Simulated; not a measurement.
# SnPdSc, r2SCAN: a self-consistent calculation at fixed positions

Program: an electronic-structure code (development build), plane waves with its own PAW datasets. The system is an isolated atom, molecule or cluster in a periodic box.

## Input

Lengths are in Å, energies in eV and positions fractional. Keys for the starting density, mixing and convergence are left out.

```yaml
crystal:
  lattice:
    - [10.074217, 0.0, 0.0]
    - [0.0, 9.339784, 0.0]
    - [0.0, 0.0, 9.515325]
  atoms:
    - { symbol: Sn, position: [0.630173727, 0.424971799, 0.608451604] }
    - { symbol: Pd, position: [0.452445347, 0.398907508, 0.391548396], spin: 1 }
    - { symbol: Sc, position: [0.369826273, 0.601092492, 0.56364508] }
kpoints:
  mp_grid: { grid: [1, 1, 1], shift: [0.0, 0.0, 0.0] }
magnetization:
  spin_polarized: true
scf:
  occupations: { method: gaussian, width: 0.0714 }
hamiltonian:
  pseudopotentials: { kind: paw }
  xc: r2scan
basis:
  ecutwfc: 500
```

## Result

- Free energy: -15159.2005 eV per cell, -5053.0668 eV per atom (its zero depends on the PAW datasets)
- Energy extrapolated to zero smearing: -15159.2005 eV per cell
- Valence electrons: 43
- k-points at the start of the run: 1
- Spin: collinear
- Total spin moment of the cell: about 1.0 μB

Electrons near each atom are the smooth valence density's integral over a sphere (radii in Å: Sn 1.40, Pd 1.40, Sc 1.40). The spheres may overlap, only waves up to 11 Å⁻¹ are summed, and the values aren't ionic charges. The spin moments are the program's own, from other spheres that don't overlap.

| Atom | Electrons | Spin moment, μB |
|---|---|---|
| Sn 1 | 12.04 | 0.00 |
| Pd 2 | 17.13 | 0.02 |
| Sc 3 | 9.32 | 0.49 |

Long-wave Fourier components of the smooth valence density, as its integral over the cell times exp(-iG·r), in electrons:

| h k l | d, Å | Re | Im |
|---|---|---|---|
| 1 0 0 | 10.074 | -32.6 | -2.67 |
| 0 0 1 | 9.515 | -32.9 | 1.28 |
| 0 1 0 | 9.340 | -33.7 | -10.3 |
| 1 0 1 | 6.918 | 18.8 | 5.13 |
| 1 0 -1 | 6.918 | 31.1 | 1.04 |
| 1 1 0 | 6.849 | 30.7 | 10.8 |
| 1 -1 0 | 6.849 | 20.5 | -7.94 |
| 0 1 1 | 6.665 | 21.1 | 5.44 |
| 0 1 -1 | 6.665 | 30.5 | 8.47 |
| 1 1 1 | 5.559 | -14.0 | -4.15 |
| 1 1 -1 | 5.559 | -33.7 | -12.7 |
| 1 -1 1 | 5.559 | -14.9 | -2.10 |
| 1 -1 -1 | 5.559 | -15.7 | 11.3 |
| 2 0 0 | 5.037 | 11.6 | 5.84 |

This state isn't known to be the ground state.
